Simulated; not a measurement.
# RuNb, LDA with spin-orbit coupling: a self-consistent calculation at fixed positions

Program: an electronic-structure code (development build), plane waves with its own PAW datasets. The cell matches entry 1523398 of the Crystallography Open Database, at 0.969 times its volume per atom.

## Input

Lengths are in Å, energies in eV and positions fractional. Keys for the starting density, mixing and convergence are left out.

```yaml
crystal:
  lattice:
    - [3.15091758, 0.0, 0.0]
    - [0.0, 3.15091758, 0.0]
    - [0.0, 0.0, 3.15091758]
  atoms:
    - { symbol: Ru, position: [0.5, 0.5, 0.5], spin: 2, spin_axis: [0.0, 0.0, 1.0] }
    - { symbol: Nb, position: [0.0, 0.0, 0.0], spin: 1, spin_axis: [0.0, 0.0, 1.0] }
kpoints:
  mp_grid: { grid: [6, 6, 6], shift: [0.5, 0.5, 0.5] }
magnetization:
  noncollinear: true
  spin_orbit: true
scf:
  occupations: { method: fermi_dirac, width: 0.0744 }
hamiltonian:
  pseudopotentials: { kind: paw_fr }
  xc: lda
basis:
  ecutwfc: 420
```

## Result

- Free energy: -10203.6474 eV per cell, -5101.8237 eV per atom (its zero depends on the PAW datasets)
- Energy extrapolated to zero smearing: -10203.6212 eV per cell
- Valence electrons: 29
- k-points at the start of the run: 18
- Spin: spinor wavefunctions, with every site's spin moment under 0.01 μB

Electrons near each atom are the smooth valence density's integral over a sphere (radii in Å: Ru 1.40, Nb 1.40). The spheres may overlap, only waves up to 11 Å⁻¹ are summed, and the values aren't ionic charges.

| Atom | Electrons |
|---|---|
| Ru 1 | 15.36 |
| Nb 2 | 11.51 |

Long-wave Fourier components of the smooth valence density, as its integral over the cell times exp(-iG·r), in electrons:

| h k l | d, Å | Re | Im |
|---|---|---|---|
| 0 0 1 | 3.151 | -2.95 | 0.00 |
| 0 1 0 | 3.151 | -2.95 | 0.00 |
| 1 0 0 | 3.151 | -2.95 | 0.00 |
| 0 1 1 | 2.228 | 11.3 | 0.00 |
| 0 1 -1 | 2.228 | 11.3 | 0.00 |
| 1 0 1 | 2.228 | 11.3 | 0.00 |
| 1 0 -1 | 2.228 | 11.3 | 0.00 |
| 1 1 0 | 2.228 | 11.3 | 0.00 |
| 1 -1 0 | 2.228 | 11.3 | 0.00 |
| 1 1 1 | 1.819 | -1.77 | 0.00 |
| 1 1 -1 | 1.819 | -1.77 | 0.00 |
| 1 -1 1 | 1.819 | -1.77 | 0.00 |
| 1 -1 -1 | 1.819 | -1.77 | 0.00 |
| 0 0 2 | 1.575 | 5.59 | 0.00 |

This state isn't known to be the ground state.
